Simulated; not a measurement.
# Ba2Ge2Hf2, r2SCAN: a self-consistent calculation at fixed positions

Program: an electronic-structure code (development build), plane waves with its own PAW datasets. The cell is a known structure type with other elements put in, at an estimated volume, with no exact symmetry. It was generated, and needn't be a real material.

## Input

Lengths are in Å, energies in eV and positions fractional. Keys for the starting density, mixing and convergence are left out.

```yaml
crystal:
  lattice:
    - [4.84405233, 0.05768307, 0.01997558]
    - [-2.37207067, 3.93773331, -0.14614107]
    - [0.03995117, -0.31443222, 8.69746512]
  atoms:
    - { symbol: Ba, position: [0.986046, 0.998734, 0.998894] }
    - { symbol: Ba, position: [0.998372, 0.998, 0.494408] }
    - { symbol: Ge, position: [0.358598, 0.678669, 0.757558] }
    - { symbol: Ge, position: [0.64057, 0.320983, 0.249391] }
    - { symbol: Hf, position: [0.336881, 0.655836, 0.255597] }
    - { symbol: Hf, position: [0.644391, 0.327158, 0.752201] }
kpoints:
  mp_grid: { grid: [4, 5, 2], shift: [0.0, 0.0, 0.5] }
magnetization:
  spin_polarized: false
scf:
  occupations: { method: cold, width: 0.1365 }
  lower_state_search: "off"
hamiltonian:
  pseudopotentials: { kind: paw }
  xc: r2scan
basis:
  ecutwfc: 500
```

## Result

- Free energy: -51999.9653 eV per cell, -8666.6609 eV per atom (its zero depends on the PAW datasets)
- Energy extrapolated to zero smearing: -51999.9657 eV per cell
- Valence electrons: 100
- k-points at the start of the run: 20
- Spin: not polarised

Electrons near each atom are the smooth valence density's integral over a sphere (radii in Å: Ba 1.40, Ge 1.40, Hf 1.40). The spheres may overlap, only waves up to 11 Å⁻¹ are summed, and the values aren't ionic charges.

| Atom | Electrons |
|---|---|
| Ba 1 | 7.46 |
| Ba 2 | 7.45 |
| Ge 3 | 13.19 |
| Ge 4 | 13.18 |
| Hf 5 | 23.98 |
| Hf 6 | 23.99 |

Long-wave Fourier components of the smooth valence density, as its integral over the cell times exp(-iG·r), in electrons:

| h k l | d, Å | Re | Im |
|---|---|---|---|
| 0 0 1 | 8.681 | 0.17 | -0.25 |
| 0 0 2 | 4.341 | -53.5 | 3.55 |
| 1 0 0 | 4.178 | -27.1 | -0.89 |
| 1 -1 0 | 4.086 | -15.9 | 0.31 |
| 0 1 0 | 3.958 | -20.0 | -1.00 |
| 1 0 -1 | 3.807 | 15.2 | 2.84 |
| 1 -1 1 | 3.763 | 15.9 | -0.02 |
| 1 0 1 | 3.723 | -15.4 | -1.19 |
| 0 1 -1 | 3.701 | -13.8 | -2.06 |
| 1 -1 -1 | 3.635 | -15.7 | -0.09 |
| 0 1 1 | 3.509 | 13.4 | 1.22 |
| 1 0 -2 | 3.054 | 37.9 | 2.67 |
| 1 -1 2 | 3.044 | 28.2 | -0.37 |
| 0 1 -2 | 3.033 | 34.7 | 2.10 |

This state isn't known to be the ground state.
